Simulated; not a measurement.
# S8Cu2K2Lu4, PBEsol: a self-consistent calculation at fixed positions

Program: an electronic-structure code (development build), plane waves with its own PAW datasets. The cell is a slab in vacuum. It was generated, and needn't be a real material.

## Input

Lengths are in Å, energies in eV and positions fractional. Keys for the starting density, mixing and convergence are left out.

```yaml
crystal:
  lattice:
    - [12.992964, 0.0, 0.0]
    - [0.3236, -6.893753, 0.0]
    - [0.0, 0.0, 13.765282]
  atoms:
    - { symbol: S, position: [0.387892, 0.513022, 0.059939], spin: 0.0 }
    - { symbol: S, position: [0.886623, 0.631829, 0.187893], spin: 0.0 }
    - { symbol: S, position: [0.604806, 0.634518, 0.187327], spin: 0.0 }
    - { symbol: S, position: [0.108626, 0.513763, 0.056109], spin: 0.0 }
    - { symbol: S, position: [0.748073, 0.204992, 0.102084], spin: 0.0 }
    - { symbol: S, position: [0.246649, 0.932641, 0.14163], spin: 0.0 }
    - { symbol: Cu, position: [0.745513, 0.450281, 0.21449], spin: 1.0 }
    - { symbol: Cu, position: [0.248, 0.690204, 0.031441], spin: 1.0 }
    - { symbol: K, position: [0.744409, 0.797325, 0.015925], spin: 0.0 }
    - { symbol: K, position: [0.243186, 0.347433, 0.22853], spin: 0.0 }
    - { symbol: S, position: [0.990692, 0.144821, 0.257182], spin: 0.0 }
    - { symbol: S, position: [0.495816, 0.145948, 0.257934], spin: 0.0 }
    - { symbol: Lu, position: [0.936633, 0.318869, 0.085912], spin: 0.0 }
    - { symbol: Lu, position: [0.433265, 0.818328, 0.160581], spin: 0.0 }
    - { symbol: Lu, position: [0.056187, 0.820316, 0.160714], spin: 0.0 }
    - { symbol: Lu, position: [0.55713, 0.315346, 0.085783], spin: 0.0 }
kpoints:
  mp_grid: { grid: [2, 3, 1], shift: [0.5, 0.0, 0.0] }
magnetization:
  spin_polarized: true
scf:
  occupations: { method: fermi_dirac }
hamiltonian:
  pseudopotentials: { kind: paw }
  xc: pbesol
basis:
  ecutwfc: 420
```

## Result

- Free energy: -81748.6813 eV per cell, -5109.2926 eV per atom (its zero depends on the PAW datasets)
- Energy extrapolated to zero smearing: -81748.6658 eV per cell
- Valence electrons: 204
- k-points at the start of the run: 3
- Spin: collinear, with every site's spin moment under 0.01 μB

Electrons near each atom are the smooth valence density's integral over a sphere (radii in Å: S 1.32, Cu 1.40, K 1.40, Lu 1.40). The spheres may overlap, only waves up to 11 Å⁻¹ are summed, and the values aren't ionic charges.

| Atom | Electrons |
|---|---|
| S 1 | 5.46 |
| S 2 | 5.35 |
| S 3 | 5.40 |
| S 4 | 5.38 |
| S 5 | 5.39 |
| S 6 | 5.43 |
| Cu 7 | 18.62 |
| Cu 8 | 18.77 |
| K 9 | 7.82 |
| K 10 | 7.82 |
| S 11 | 5.18 |
| S 12 | 5.14 |
| Lu 13 | 22.85 |
| Lu 14 | 22.87 |
| Lu 15 | 22.81 |
| Lu 16 | 22.87 |

Long-wave Fourier components of the smooth valence density, as its integral over the cell times exp(-iG·r), in electrons:

| h k l | d, Å | Re | Im |
|---|---|---|---|
| 0 0 1 | 13.765 | 123 | -132 |
| 1 0 0 | 12.979 | -0.06 | -0.29 |
| 1 0 1 | 9.443 | 4.39 | -4.74 |
| 1 0 -1 | 9.443 | -4.47 | -4.78 |
| 0 1 0 | 6.894 | -30.0 | 9.10 |
| 0 0 2 | 6.883 | -7.60 | -123 |
| 2 0 0 | 6.489 | 18.1 | 1.48 |
| 1 1 0 | 6.210 | 41.9 | -17.8 |
| 0 1 1 | 6.164 | -19.2 | 23.4 |
| 0 1 -1 | 6.164 | -26.3 | -4.83 |
| 1 0 2 | 6.081 | -0.22 | -9.82 |
| 1 0 -2 | 6.081 | 0.02 | -9.85 |
| 1 -1 0 | 5.973 | -40.8 | -19.1 |
| 2 0 1 | 5.870 | 10.9 | -19.6 |

This state isn't known to be the ground state.
